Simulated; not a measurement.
# GeH6, BLYP: a self-consistent calculation at fixed positions

Program: an electronic-structure code (development build), plane waves with its own PAW datasets. The system is an isolated atom, molecule or cluster in a periodic box.

## Input

Lengths are in Å, energies in eV and positions fractional. Keys for the starting density, mixing and convergence are left out.

```yaml
crystal:
  lattice:
    - [12.819985, 0.0, 0.0]
    - [0.0, 12.819985, 0.0]
    - [0.0, 0.0, 12.819985]
  atoms:
    - { symbol: Ge, position: [0.5, 0.5, 0.5] }
    - { symbol: H, position: [0.615885125, 0.5, 0.5] }
    - { symbol: H, position: [0.5, 0.615885125, 0.5] }
    - { symbol: H, position: [0.384114875, 0.5, 0.5] }
    - { symbol: H, position: [0.5, 0.384114875, 0.5] }
    - { symbol: H, position: [0.5, 0.5, 0.615885125] }
    - { symbol: H, position: [0.5, 0.5, 0.384114875] }
  symmetry: { detect: false, time_reversal: true }
kpoints:
  mp_grid: { grid: [1, 1, 1], shift: [0.0, 0.0, 0.0] }
magnetization:
  spin_polarized: false
scf:
  occupations: { method: gaussian, width: 0.0153 }
  lower_state_search: "off"
hamiltonian:
  pseudopotentials: { kind: paw }
  xc: blyp
basis:
  ecutwfc: 420
```

## Result

- Free energy: -4393.5240 eV per cell, -627.6463 eV per atom (its zero depends on the PAW datasets)
- Energy extrapolated to zero smearing: -4393.5153 eV per cell
- Valence electrons: 20
- k-points at the start of the run: 1
- Spin: not polarised

Electrons near each atom are the smooth valence density's integral over a sphere (radii in Å: Ge 1.40, H 0.66). The spheres may overlap, only waves up to 11 Å⁻¹ are summed, and the values aren't ionic charges.

| Atom | Electrons |
|---|---|
| Ge 1 | 14.37 |
| H 2 | 0.70 |
| H 3 | 0.70 |
| H 4 | 0.70 |
| H 5 | 0.70 |
| H 6 | 0.70 |
| H 7 | 0.70 |

Long-wave Fourier components of the smooth valence density, as its integral over the cell times exp(-iG·r), in electrons:

| h k l | d, Å | Re | Im |
|---|---|---|---|
| 0 0 1 | 12.820 | -19.0 | 0.00 |
| 0 1 0 | 12.820 | -19.0 | 0.00 |
| 1 0 0 | 12.820 | -19.0 | 0.00 |
| 0 1 1 | 9.065 | 18.0 | 0.00 |
| 0 1 -1 | 9.065 | 18.0 | 0.00 |
| 1 0 1 | 9.065 | 18.0 | 0.00 |
| 1 0 -1 | 9.065 | 18.0 | 0.00 |
| 1 1 0 | 9.065 | 18.0 | 0.00 |
| 1 -1 0 | 9.065 | 18.0 | 0.00 |
| 1 1 1 | 7.402 | -17.1 | 0.00 |
| 1 1 -1 | 7.402 | -17.1 | 0.00 |
| 1 -1 1 | 7.402 | -17.1 | 0.00 |
| 1 -1 -1 | 7.402 | -17.1 | 0.00 |
| 0 0 2 | 6.410 | 16.5 | 0.00 |

This state isn't known to be the ground state.
